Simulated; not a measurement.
# Se6SClAg2Bi4, r2SCAN: a self-consistent calculation at fixed positions

Program: an electronic-structure code (development build), plane waves with its own PAW datasets. The cell is a crystal's, with a point defect. It was generated, and needn't be a real material.

## Input

Lengths are in Å, energies in eV and positions fractional. Keys for the starting density, mixing and convergence are left out.

```yaml
crystal:
  lattice:
    - [7.968328, -0.008634, -0.097632]
    - [-0.004447, 4.149058, 0.074018]
    - [-2.856169, 0.197539, 10.663043]
  atoms:
    - { symbol: Se, position: [0.047597, 0.261015, 0.141061] }
    - { symbol: Se, position: [0.955043, 0.721109, 0.851914] }
    - { symbol: Se, position: [0.196683, 0.29783, 0.638333] }
    - { symbol: Se, position: [0.776387, 0.729432, 0.334567] }
    - { symbol: S, position: [0.590859, 0.279483, 0.885748] }
    - { symbol: Cl, position: [0.394715, 0.762472, 0.118103] }
    - { symbol: Ag, position: [0.038936, 0.130048, 0.390081] }
    - { symbol: Ag, position: [0.925602, 0.809297, 0.56411] }
    - { symbol: Se, position: [0.700897, 0.21959, 0.571128] }
    - { symbol: Se, position: [0.323503, 0.741323, 0.427503] }
    - { symbol: Bi, position: [0.518969, 0.275937, 0.344671] }
    - { symbol: Bi, position: [0.456026, 0.758489, 0.624654] }
    - { symbol: Bi, position: [0.184605, 0.207005, 0.926142] }
    - { symbol: Bi, position: [0.796924, 0.74915, 0.062114] }
kpoints:
  mp_grid: { grid: [3, 4, 2], shift: [0.0, 0.0, 0.0] }
magnetization:
  spin_polarized: false
scf:
  occupations: { method: fermi_dirac }
  lower_state_search: "off"
hamiltonian:
  pseudopotentials: { kind: paw }
  xc: r2scan
total_charge: -2
basis:
  ecutwfc: 500
```

## Result

- Free energy: -99691.5501 eV per cell, -7120.8250 eV per atom (its zero depends on the PAW datasets)
- Energy extrapolated to zero smearing: -99691.5049 eV per cell
- Valence electrons: 209
- k-points at the start of the run: 14
- Spin: not polarised

Electrons near each atom are the smooth valence density's integral over a sphere (radii in Å: Se 1.40, S 1.32, Cl 1.28, Ag 1.40, Bi 1.40). The spheres may overlap, only waves up to 11 Å⁻¹ are summed, and the values aren't ionic charges.

| Atom | Electrons |
|---|---|
| Se 1 | 15.10 |
| Se 2 | 15.08 |
| Se 3 | 15.07 |
| Se 4 | 15.18 |
| S 5 | 5.19 |
| Cl 6 | 6.26 |
| Ag 7 | 18.10 |
| Ag 8 | 18.18 |
| Se 9 | 15.27 |
| Se 10 | 15.64 |
| Bi 11 | 12.85 |
| Bi 12 | 13.14 |
| Bi 13 | 12.71 |
| Bi 14 | 12.67 |

Long-wave Fourier components of the smooth valence density, as its integral over the cell times exp(-iG·r), in electrons:

| h k l | d, Å | Re | Im |
|---|---|---|---|
| 0 0 1 | 10.622 | -40.6 | -7.20 |
| 1 0 0 | 7.672 | 31.4 | 2.48 |
| 1 0 -1 | 7.215 | 4.59 | -3.04 |
| 1 0 1 | 5.547 | 19.2 | -0.39 |
| 0 0 2 | 5.311 | 28.0 | 1.85 |
| 1 0 -2 | 5.053 | 4.26 | -1.66 |
| 0 1 0 | 4.147 | 10.1 | 4.99 |
| 2 0 -1 | 3.967 | -1.94 | -4.13 |
| 0 1 1 | 3.911 | -12.8 | -7.31 |
| 1 0 2 | 3.901 | 7.75 | 3.78 |
| 2 0 0 | 3.836 | 8.97 | 5.71 |
| 0 1 -1 | 3.817 | -7.83 | -0.44 |
| 1 1 0 | 3.660 | -13.5 | -2.21 |
| 1 -1 0 | 3.637 | 36.6 | 4.33 |

This state isn't known to be the ground state.
